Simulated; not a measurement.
# NaSnHGa, a composed functional with spin-orbit coupling: a self-consistent calculation at fixed positions

Program: an electronic-structure code (development build), plane waves with its own PAW datasets. The cell is a known structure type with other elements put in, at an estimated volume. It was generated, and needn't be a real material.

## Input

Lengths are in Å, energies in eV and positions fractional. Keys for the starting density, mixing and convergence are left out.

```yaml
crystal:
  lattice:
    - [4.349287, 0.0, 0.0]
    - [-2.174643, 3.766598, 0.0]
    - [0.0, 0.0, 5.036476]
  atoms:
    - { symbol: Na, position: [0.0, 0.0, 0.0] }
    - { symbol: Sn, position: [0.3333, 0.6667, 0.4521] }
    - { symbol: H, position: [0.6667, 0.3333, 0.9366] }
    - { symbol: Ga, position: [0.6667, 0.3333, 0.6006] }
kpoints:
  mp_grid: { grid: [3, 3, 2], shift: [0, 0, 0] }
magnetization:
  noncollinear: true
  spin_orbit: true
scf:
  occupations: { method: fermi_dirac, width: 0.0122 }
hamiltonian:
  pseudopotentials: { kind: paw_fr }
  xc:
    exchange: pbe
    correlation: pbe
    exx: { coeff: 0.322, omega: 0.249 }
basis:
  ecutwfc: 420
```

## Result

The hybrid ran on the mesh above. Its free energy and density were then corrected to a 5×5×4 mesh, by adding the change that a PBE run showed between the two meshes.

- Free energy: -11311.4207 eV per cell, -2827.8552 eV per atom (its zero depends on the PAW datasets)
- Valence electrons: 37
- k-points at the start of the run: 8
- Spin: spinor wavefunctions, with every site's spin moment under 0.01 μB

Electrons near each atom are the smooth valence density's integral over a sphere (radii in Å: Na 1.40, Sn 1.40, H 0.66, Ga 1.40). The spheres may overlap, only waves up to 11 Å⁻¹ are summed, and the values aren't ionic charges.

| Atom | Electrons |
|---|---|
| Na 1 | 8.20 |
| Sn 2 | 12.36 |
| H 3 | 0.63 |
| Ga 4 | 12.19 |

Long-wave Fourier components of the smooth valence density, as its integral over the cell times exp(-iG·r), in electrons:

| h k l | d, Å | Re | Im |
|---|---|---|---|
| 0 0 1 | 5.037 | -11.2 | 3.61 |
| 0 1 0 | 3.767 | -3.14 | -1.11 |
| 1 0 0 | 3.767 | -3.14 | 1.11 |
| 1 -1 0 | 3.767 | -3.16 | -1.10 |
| 0 1 1 | 3.016 | 20.9 | -2.57 |
| 0 1 -1 | 3.016 | 6.88 | 0.64 |
| 1 0 1 | 3.016 | 6.88 | -0.64 |
| 1 0 -1 | 3.016 | 20.9 | 2.57 |
| 1 -1 1 | 3.016 | 20.9 | -2.58 |
| 1 -1 -1 | 3.016 | 6.90 | 0.64 |
| 0 0 2 | 2.518 | 14.9 | -3.42 |
| 1 1 0 | 2.175 | 19.3 | 0.00 |
| 1 -2 0 | 2.175 | 19.3 | 0.00 |
| 2 -1 0 | 2.175 | 19.3 | 0.00 |

This state isn't known to be the ground state.
